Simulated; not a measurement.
# S2F2Sr2IrMn3N, a composed functional +U: a self-consistent calculation at fixed positions

Program: an electronic-structure code (development build), plane waves with its own PAW datasets. The cell is a stack of two films. It was generated, and needn't be a real material.

## Input

Lengths are in Å, energies in eV and positions fractional. Keys for the starting density, mixing and convergence are left out.

```yaml
crystal:
  lattice:
    - [4.107217, -0.085061, -0.002366]
    - [0.085061, -3.888198, -0.144295]
    - [-0.007214, 0.439955, 12.394331]
  atoms:
    - { symbol: S, position: [0.313925, 0.339673, 0.447614], spin: 0.0 }
    - { symbol: S, position: [0.809338, 0.844478, 0.27206], spin: 0.0 }
    - { symbol: F, position: [0.322125, 0.834448, 0.068688], spin: 0.0 }
    - { symbol: F, position: [0.819898, 0.321532, 0.067665], spin: 0.0 }
    - { symbol: Sr, position: [0.320362, 0.337859, 0.20109], spin: 0.0 }
    - { symbol: Sr, position: [0.829475, 0.846374, 0.511597], spin: 0.0 }
    - { symbol: Ir, position: [0.609205, 0.24132, 0.70244], spin: 1.0 }
    - { symbol: Mn, position: [0.111658, 0.705923, 0.710177], spin: -4.5 }
    - { symbol: Mn, position: [0.123936, 0.198679, 0.865598], spin: 4.5 }
    - { symbol: Mn, position: [0.60313, 0.707868, 0.872742], spin: -4.5 }
    - { symbol: "N", position: [0.146468, 0.715972, 0.876056], spin: 0.0 }
kpoints:
  mp_grid: { grid: [5, 5, 2], shift: [0.0, 0.0, 0.5] }
magnetization:
  spin_polarized: true
scf:
  occupations: { method: fermi_dirac }
hamiltonian:
  pseudopotentials: { kind: paw }
  xc: { exchange: slater, correlation: pbe }
  hubbard:
    projectors: atomic
    sites:
      - { species: Ir, l: d, u: 2.37, j: 0.79 }
      - { species: Mn, l: d, u: 4.54, j: 0.62 }
basis:
  ecutwfc: 420
```

## Result

- Free energy: -33457.1109 eV per cell, -3041.5555 eV per atom (its zero depends on the PAW datasets)
- Energy extrapolated to zero smearing: -33457.0040 eV per cell
- Valence electrons: 113
- k-points at the start of the run: 25
- Spin: collinear
- Total spin moment of the cell: about -4.0 μB

Electrons near each atom are the smooth valence density's integral over a sphere (radii in Å: S 1.32, F 0.96, Sr 1.40, Ir 1.40, Mn 1.40, N 1.02). The spheres may overlap, only waves up to 11 Å⁻¹ are summed, and the values aren't ionic charges. The spin moments are the program's own, from other spheres that don't overlap.

| Atom | Electrons | Spin moment, μB |
|---|---|---|
| S 1 | 5.11 | 0.07 |
| S 2 | 5.05 | 0.40 |
| F 3 | 6.56 | 0.10 |
| F 4 | 6.54 | 0.06 |
| Sr 5 | 8.07 | 0.00 |
| Sr 6 | 8.19 | -0.01 |
| Ir 7 | 15.85 | -0.16 |
| Mn 8 | 14.24 | -3.74 |
| Mn 9 | 14.56 | 3.41 |
| Mn 10 | 14.37 | -3.49 |
| N 11 | 4.97 | 0.07 |

Long-wave Fourier components of the smooth valence density, as its integral over the cell times exp(-iG·r), in electrons:

| h k l | d, Å | Re | Im |
|---|---|---|---|
| 0 0 1 | 12.370 | 14.8 | 33.0 |
| 0 0 2 | 6.185 | -16.7 | 4.96 |
| 0 0 3 | 4.123 | -11.7 | -5.64 |
| 1 0 0 | 4.104 | 0.96 | -4.20 |
| 1 0 1 | 3.897 | -1.28 | -4.66 |
| 1 0 -1 | 3.894 | -1.07 | -10.0 |
| 0 1 0 | 3.878 | -1.93 | 2.62 |
| 0 1 -1 | 3.780 | 2.96 | 0.79 |
| 0 1 1 | 3.626 | -6.87 | -0.87 |
| 1 0 2 | 3.422 | 4.96 | 7.24 |
| 1 0 -2 | 3.418 | -2.03 | 1.92 |
| 0 1 -2 | 3.398 | 10.6 | 3.03 |
| 0 1 2 | 3.183 | -1.72 | 4.99 |
| 0 0 4 | 3.092 | -6.88 | 8.30 |

This state isn't known to be the ground state.
